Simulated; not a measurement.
# CdRb2Se2O6, a composed functional: a self-consistent calculation at fixed positions

Program: an electronic-structure code (development build), plane waves with its own PAW datasets. The cell is strained, with displaced atoms. It was generated, and needn't be a real material.

## Input

Lengths are in Å, energies in eV and positions fractional. Keys for the starting density, mixing and convergence are left out.

```yaml
crystal:
  lattice:
    - [5.905324, 0.083543, -0.051779]
    - [-2.880312, 4.939704, 0.079574]
    - [-2.987581, 1.689397, 6.617248]
  atoms:
    - { symbol: Cd, position: [0.997405, 0.990744, 0.008749] }
    - { symbol: Rb, position: [0.791651, 0.188071, 0.41263] }
    - { symbol: Rb, position: [0.212219, 0.804627, 0.602268] }
    - { symbol: Se, position: [0.624496, 0.379516, 0.879483] }
    - { symbol: Se, position: [0.370992, 0.628226, 0.125472] }
    - { symbol: O, position: [0.744542, 0.245643, 0.781397] }
    - { symbol: O, position: [0.746434, 0.717744, 0.773252] }
    - { symbol: O, position: [0.277311, 0.244152, 0.766625] }
    - { symbol: O, position: [0.264916, 0.757006, 0.228731] }
    - { symbol: O, position: [0.718264, 0.739631, 0.231636] }
    - { symbol: O, position: [0.253213, 0.274814, 0.240017] }
kpoints:
  mp_grid: { grid: [4, 4, 3], shift: [0.0, 0.5, 0.5] }
magnetization:
  spin_polarized: false
scf:
  occupations: { method: gaussian, width: 0.2144 }
  lower_state_search: "off"
hamiltonian:
  pseudopotentials: { kind: paw }
  xc:
    exchange: { pbe: { weight: 1.0, kappa: 0.534, mu: 0.2363 } }
    correlation: { pbe: { weight: 1.0, beta: 0.0384 } }
basis:
  ecutwfc: 420
```

## Result

- Free energy: -29206.0444 eV per cell, -2655.0949 eV per atom (its zero depends on the PAW datasets)
- Energy extrapolated to zero smearing: -29206.0444 eV per cell
- Valence electrons: 106
- k-points at the start of the run: 24
- Spin: not polarised

Electrons near each atom are the smooth valence density's integral over a sphere (radii in Å: Cd 1.40, Rb 1.40, Se 1.40, O 0.95). The spheres may overlap, only waves up to 11 Å⁻¹ are summed, and the values aren't ionic charges.

| Atom | Electrons |
|---|---|
| Cd 1 | 18.61 |
| Rb 2 | 7.45 |
| Rb 3 | 7.45 |
| Se 4 | 16.72 |
| Se 5 | 16.66 |
| O 6 | 5.69 |
| O 7 | 5.78 |
| O 8 | 5.66 |
| O 9 | 5.75 |
| O 10 | 5.68 |
| O 11 | 5.69 |

Long-wave Fourier components of the smooth valence density, as its integral over the cell times exp(-iG·r), in electrons:

| h k l | d, Å | Re | Im |
|---|---|---|---|
| 0 0 1 | 6.572 | 30.7 | -0.84 |
| 1 0 0 | 4.971 | -1.53 | -0.04 |
| 1 -1 -1 | 4.891 | -0.67 | -0.70 |
| 0 1 0 | 4.803 | 0.82 | 1.40 |
| 1 0 -1 | 4.569 | 17.5 | 1.23 |
| 0 1 1 | 4.484 | 16.4 | 0.68 |
| 1 -1 0 | 4.422 | 16.5 | -0.74 |
| 1 -1 -2 | 3.562 | -16.5 | -0.20 |
| 1 0 1 | 3.550 | -15.1 | 0.45 |
| 0 1 -1 | 3.465 | -16.0 | 1.95 |
| 0 0 2 | 3.286 | -9.07 | -0.66 |
| 1 0 -2 | 3.136 | 42.7 | 3.42 |
| 0 1 2 | 3.125 | 41.7 | -2.18 |
| 1 -1 1 | 3.060 | 40.4 | -1.87 |

This state isn't known to be the ground state.
